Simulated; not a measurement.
# Si6Ni6Y3, r2SCAN: a self-consistent calculation at fixed positions

Program: an electronic-structure code (development build), plane waves with its own PAW datasets. The cell is a slab in vacuum. It was generated, and needn't be a real material.

## Input

Lengths are in Å, energies in eV and positions fractional. Keys for the starting density, mixing and convergence are left out.

```yaml
crystal:
  lattice:
    - [3.881126, 0.0, 0.0]
    - [-0.043362, -3.945309, 0.0]
    - [0.0, 0.0, 30.01658159]
  atoms:
    - { symbol: Si, position: [0.556447, 0.438184, 0.28317682] }
    - { symbol: Si, position: [0.10228, 0.887565, 0.44102988] }
    - { symbol: Si, position: [0.63197, 0.359058, 0.59577287] }
    - { symbol: Si, position: [0.051682, 0.938574, 0.36389733] }
    - { symbol: Si, position: [0.600492, 0.390358, 0.51468944] }
    - { symbol: Si, position: [0.142717, 0.859823, 0.67255624] }
    - { symbol: Ni, position: [0.581994, 0.931781, 0.32729534] }
    - { symbol: Ni, position: [0.090225, 0.396364, 0.47751176] }
    - { symbol: Ni, position: [0.659638, 0.859373, 0.63468533] }
    - { symbol: Ni, position: [0.09728, 0.423586, 0.32135144] }
    - { symbol: Ni, position: [0.602943, 0.917851, 0.48094958] }
    - { symbol: Ni, position: [0.148878, 0.35986, 0.63349793] }
    - { symbol: "Y", position: [0.610465, 0.432812, 0.40044956] }
    - { symbol: "Y", position: [0.126626, 0.888439, 0.55608053] }
    - { symbol: "Y", position: [0.622048, 0.345953, 0.71682318] }
kpoints:
  mp_grid: { grid: [5, 5, 1], shift: [0.5, 0.5, 0.0] }
magnetization:
  spin_polarized: false
scf:
  occupations: { method: cold, width: 0.0196 }
  lower_state_search: "off"
hamiltonian:
  pseudopotentials: { kind: paw }
  xc: r2scan
efield:
  axis: 3
  dipole_correction: true
  amplitude: 0.243
basis:
  ecutwfc: 500
```

## Result

- Free energy: -50493.6339 eV per cell, -3366.2423 eV per atom (its zero depends on the PAW datasets)
- Energy extrapolated to zero smearing: -50493.6341 eV per cell
- Valence electrons: 165
- k-points at the start of the run: 13
- Spin: not polarised

Electrons near each atom are the smooth valence density's integral over a sphere (radii in Å: Si 1.40, Ni 1.38, Y 1.40). The spheres may overlap, only waves up to 11 Å⁻¹ are summed, and the values aren't ionic charges.

| Atom | Electrons |
|---|---|
| Si 1 | 3.36 |
| Si 2 | 3.96 |
| Si 3 | 3.90 |
| Si 4 | 3.98 |
| Si 5 | 4.05 |
| Si 6 | 3.72 |
| Ni 7 | 18.03 |
| Ni 8 | 18.26 |
| Ni 9 | 18.16 |
| Ni 10 | 18.00 |
| Ni 11 | 18.27 |
| Ni 12 | 18.16 |
| Y 13 | 8.99 |
| Y 14 | 8.96 |
| Y 15 | 8.75 |

Long-wave Fourier components of the smooth valence density, as the integral over the cell of the density times exp(-iG·r), in electrons:

| h k l | d, Å | Re | Im |
|---|---|---|---|
| 0 0 1 | 30.017 | -113 | -4.12 |
| 0 0 2 | 15.008 | 12.7 | 1.74 |
| 0 0 3 | 10.005 | 39.2 | 5.60 |
| 0 0 4 | 7.504 | -14.8 | -4.80 |
| 0 0 5 | 6.003 | -33.7 | -15.9 |
| 0 0 6 | 5.003 | 51.9 | 45.9 |
| 0 0 7 | 4.288 | -35.7 | -54.8 |
| 0 1 0 | 3.945 | -3.18 | -6.14 |
| 0 1 1 | 3.912 | -0.13 | 3.28 |
| 0 1 -1 | 3.912 | -1.90 | -0.52 |
| 1 0 0 | 3.881 | -4.33 | 4.23 |
| 1 0 1 | 3.849 | -1.73 | -0.57 |
| 1 0 -1 | 3.849 | 1.90 | -1.93 |
| 0 1 2 | 3.816 | 9.35 | 0.72 |

This state isn't known to be the ground state. Spin polarisation was switched off, and a magnetic state may lie much lower.
